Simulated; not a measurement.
# Th6Ge4, r2SCAN: a self-consistent calculation at fixed positions

Program: an electronic-structure code (development build), plane waves with its own PAW datasets. The cell is strained, with displaced atoms. It was generated, and needn't be a real material.

## Input

Lengths are in Å, energies in eV and positions fractional. Keys for the starting density, mixing and convergence are left out.

```yaml
crystal:
  lattice:
    - [7.979815, 0.013937, 0.051129]
    - [0.013937, 7.852906, -0.014375]
    - [0.02697, -0.007583, 4.32692]
  atoms:
    - { symbol: Th, position: [0.00537, 0.998524, 0.009307] }
    - { symbol: Th, position: [0.519522, 0.464411, 0.993087] }
    - { symbol: Th, position: [0.173367, 0.685564, 0.519163] }
    - { symbol: Th, position: [0.326636, 0.179785, 0.460993] }
    - { symbol: Th, position: [0.803751, 0.288426, 0.522568] }
    - { symbol: Th, position: [0.672828, 0.797802, 0.562764] }
    - { symbol: Ge, position: [0.378397, 0.923452, 0.976832] }
    - { symbol: Ge, position: [0.09822, 0.376446, 0.007119] }
    - { symbol: Ge, position: [0.620148, 0.109271, 0.020742] }
    - { symbol: Ge, position: [0.900566, 0.627939, 0.975248] }
kpoints:
  mp_grid: { grid: [3, 3, 4], shift: [0.5, 0.5, 0.0] }
magnetization:
  spin_polarized: false
scf:
  occupations: { method: cold, width: 0.1627 }
  lower_state_search: "off"
hamiltonian:
  pseudopotentials: { kind: paw }
  xc: r2scan
basis:
  ecutwfc: 500
```

## Result

- Free energy: -96684.5535 eV per cell, -9668.4554 eV per atom (its zero depends on the PAW datasets)
- Energy extrapolated to zero smearing: -96684.5544 eV per cell
- Valence electrons: 128
- k-points at the start of the run: 19
- Spin: not polarised

Electrons near each atom are the smooth valence density's integral over a sphere (radii in Å: Th 1.40, Ge 1.40). The spheres may overlap, only waves up to 11 Å⁻¹ are summed, and the values aren't ionic charges.

| Atom | Electrons |
|---|---|
| Th 1 | 8.63 |
| Th 2 | 8.60 |
| Th 3 | 8.48 |
| Th 4 | 8.57 |
| Th 5 | 8.57 |
| Th 6 | 8.50 |
| Ge 7 | 13.23 |
| Ge 8 | 13.09 |
| Ge 9 | 13.32 |
| Ge 10 | 13.19 |

Long-wave Fourier components of the smooth valence density, as its integral over the cell times exp(-iG·r), in electrons:

| h k l | d, Å | Re | Im |
|---|---|---|---|
| 1 0 0 | 7.979 | 1.04 | 1.47 |
| 0 1 0 | 7.853 | 4.48 | -4.18 |
| 1 1 0 | 5.607 | -17.5 | 2.17 |
| 1 -1 0 | 5.587 | -17.6 | -6.60 |
| 0 0 1 | 4.327 | 33.3 | 4.10 |
| 2 0 0 | 3.990 | 5.27 | -3.02 |
| 0 2 0 | 3.926 | 1.61 | -1.81 |
| 1 0 1 | 3.824 | -0.07 | 0.85 |
| 0 1 -1 | 3.795 | 8.94 | -1.14 |
| 0 1 1 | 3.784 | -3.84 | -4.18 |
| 1 0 -1 | 3.784 | 5.17 | -0.14 |
| 2 1 0 | 3.562 | -15.2 | 3.58 |
| 2 -1 0 | 3.552 | 7.87 | 3.98 |
| 1 2 0 | 3.528 | 8.66 | -5.97 |

This state isn't known to be the ground state.
